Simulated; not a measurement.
# Cd2HgO4, a composed functional: a self-consistent calculation at fixed positions

Program: an electronic-structure code (development build), plane waves with its own PAW datasets. The cell is a crystal's, with a point defect. It was generated, and needn't be a real material.

## Input

Lengths are in Å, energies in eV and positions fractional. Keys for the starting density, mixing and convergence are left out.

```yaml
crystal:
  lattice:
    - [2.950675, 5.177193, -0.032896]
    - [3.092629, -1.807057, -0.053216]
    - [0.228482, -0.019947, -6.015422]
  atoms:
    - { symbol: Cd, position: [0.007288, 0.016069, 0.010874] }
    - { symbol: Cd, position: [0.506837, 0.525177, 0.003939] }
    - { symbol: Hg, position: [0.250365, 0.685565, 0.499766] }
    - { symbol: O, position: [0.162583, 0.483255, 0.201795] }
    - { symbol: O, position: [0.648575, 0.999094, 0.212436] }
    - { symbol: O, position: [0.335328, 0.051563, 0.814554] }
    - { symbol: O, position: [0.839371, 0.515581, 0.798533] }
kpoints:
  mp_grid: { grid: [3, 5, 3], shift: [0.0, 0.0, 0.0] }
magnetization:
  spin_polarized: false
scf:
  occupations: { method: tetrahedron }
  lower_state_search: "off"
hamiltonian:
  pseudopotentials: { kind: paw }
  xc: { exchange: slater, correlation: lda }
basis:
  ecutwfc: 420
```

## Result

- Free energy: -31969.4304 eV per cell, -4567.0615 eV per atom (its zero depends on the PAW datasets)
- Valence electrons: 84
- k-points at the start of the run: 23
- Spin: not polarised

Electrons near each atom are the smooth valence density's integral over a sphere (radii in Å: Cd 1.40, Hg 1.40, O 0.95). The spheres may overlap, only waves up to 11 Å⁻¹ are summed, and the values aren't ionic charges.

| Atom | Electrons |
|---|---|
| Cd 1 | 18.61 |
| Cd 2 | 18.62 |
| Hg 3 | 18.42 |
| O 4 | 5.50 |
| O 5 | 5.32 |
| O 6 | 5.40 |
| O 7 | 5.32 |

Long-wave Fourier components of the smooth valence density, as its integral over the cell times exp(-iG·r), in electrons:

| h k l | d, Å | Re | Im |
|---|---|---|---|
| 0 0 1 | 6.011 | 24.8 | -1.97 |
| 1 0 0 | 5.957 | -0.34 | -17.7 |
| 1 0 1 | 4.279 | -0.45 | 14.5 |
| 1 0 -1 | 4.186 | 0.20 | 14.5 |
| 0 1 0 | 3.578 | -5.62 | 12.2 |
| 0 1 1 | 3.143 | 5.68 | -12.6 |
| 1 -1 0 | 3.083 | 7.96 | 6.62 |
| 1 1 0 | 3.051 | 26.8 | 0.93 |
| 0 1 -1 | 3.010 | 4.58 | -10.2 |
| 0 0 2 | 3.006 | 25.1 | -1.29 |
| 2 0 0 | 2.979 | 6.92 | -2.60 |
| 1 1 1 | 2.781 | 22.8 | -10.9 |
| 1 -1 -1 | 2.779 | 19.8 | -3.62 |
| 1 -1 1 | 2.709 | 47.2 | -2.83 |

This state isn't known to be the ground state.
